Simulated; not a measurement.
# Sb2Na2Nb2O, r2SCAN: a self-consistent calculation at fixed positions

Program: an electronic-structure code (development build), plane waves with its own PAW datasets. The cell is a known structure type with other elements put in, then strained and with its atoms displaced. It was generated, and needn't be a real material.

## Input

Lengths are in Å, energies in eV and positions fractional. Keys for the starting density, mixing and convergence are left out.

```yaml
crystal:
  lattice:
    - [-0.002154, 4.160681, -0.00971]
    - [4.143687, -0.002154, -0.00168]
    - [2.074116, 2.098622, -8.306043]
  atoms:
    - { symbol: Sb, position: [0.170979, 0.148248, 0.74887] }
    - { symbol: Sb, position: [0.923792, 0.852427, 0.200237] }
    - { symbol: Na, position: [0.294526, 0.304463, 0.348578] }
    - { symbol: Na, position: [0.704608, 0.690514, 0.625253] }
    - { symbol: Nb, position: [0.504837, 0.999744, 0.970501] }
    - { symbol: Nb, position: [0.012857, 0.519661, 0.017064] }
    - { symbol: O, position: [0.474605, 0.527853, 0.018172] }
kpoints:
  mp_grid: { grid: [5, 5, 2], shift: [0.0, 0.0, 0.0] }
magnetization:
  spin_polarized: false
scf:
  occupations: { method: fermi_dirac }
  lower_state_search: "off"
hamiltonian:
  pseudopotentials: { kind: paw }
  xc: r2scan
basis:
  ecutwfc: 500
```

## Result

- Free energy: -25672.3657 eV per cell, -3667.4808 eV per atom (its zero depends on the PAW datasets)
- Energy extrapolated to zero smearing: -25672.3276 eV per cell
- Valence electrons: 80
- k-points at the start of the run: 26
- Spin: not polarised

Electrons near each atom are the smooth valence density's integral over a sphere (radii in Å: Sb 1.40, Na 1.40, Nb 1.40, O 0.95). The spheres may overlap, only waves up to 11 Å⁻¹ are summed, and the values aren't ionic charges.

| Atom | Electrons |
|---|---|
| Sb 1 | 13.36 |
| Sb 2 | 13.66 |
| Na 3 | 8.27 |
| Na 4 | 8.29 |
| Nb 5 | 11.82 |
| Nb 6 | 11.95 |
| O 7 | 5.91 |

Long-wave Fourier components of the smooth valence density, as its integral over the cell times exp(-iG·r), in electrons:

| h k l | d, Å | Re | Im |
|---|---|---|---|
| 0 0 1 | 8.300 | 22.3 | 0.03 |
| 0 0 2 | 4.150 | -0.53 | -6.94 |
| 1 0 1 | 4.040 | 4.37 | -6.46 |
| 1 0 0 | 4.031 | 6.02 | -5.91 |
| 0 1 1 | 4.021 | 7.35 | 7.54 |
| 0 1 0 | 4.020 | 3.20 | 1.92 |
| 1 0 2 | 3.333 | -0.05 | -2.41 |
| 0 1 2 | 3.318 | 2.96 | 7.67 |
| 1 0 -1 | 3.318 | -1.78 | 4.51 |
| 0 1 -1 | 3.316 | -5.13 | 0.41 |
| 1 -1 0 | 2.938 | 20.6 | -3.93 |
| 1 1 1 | 2.934 | 20.9 | -0.60 |
| 1 -1 1 | 2.772 | -15.7 | -0.18 |
| 1 1 2 | 2.770 | -6.07 | -1.49 |

This state isn't known to be the ground state.
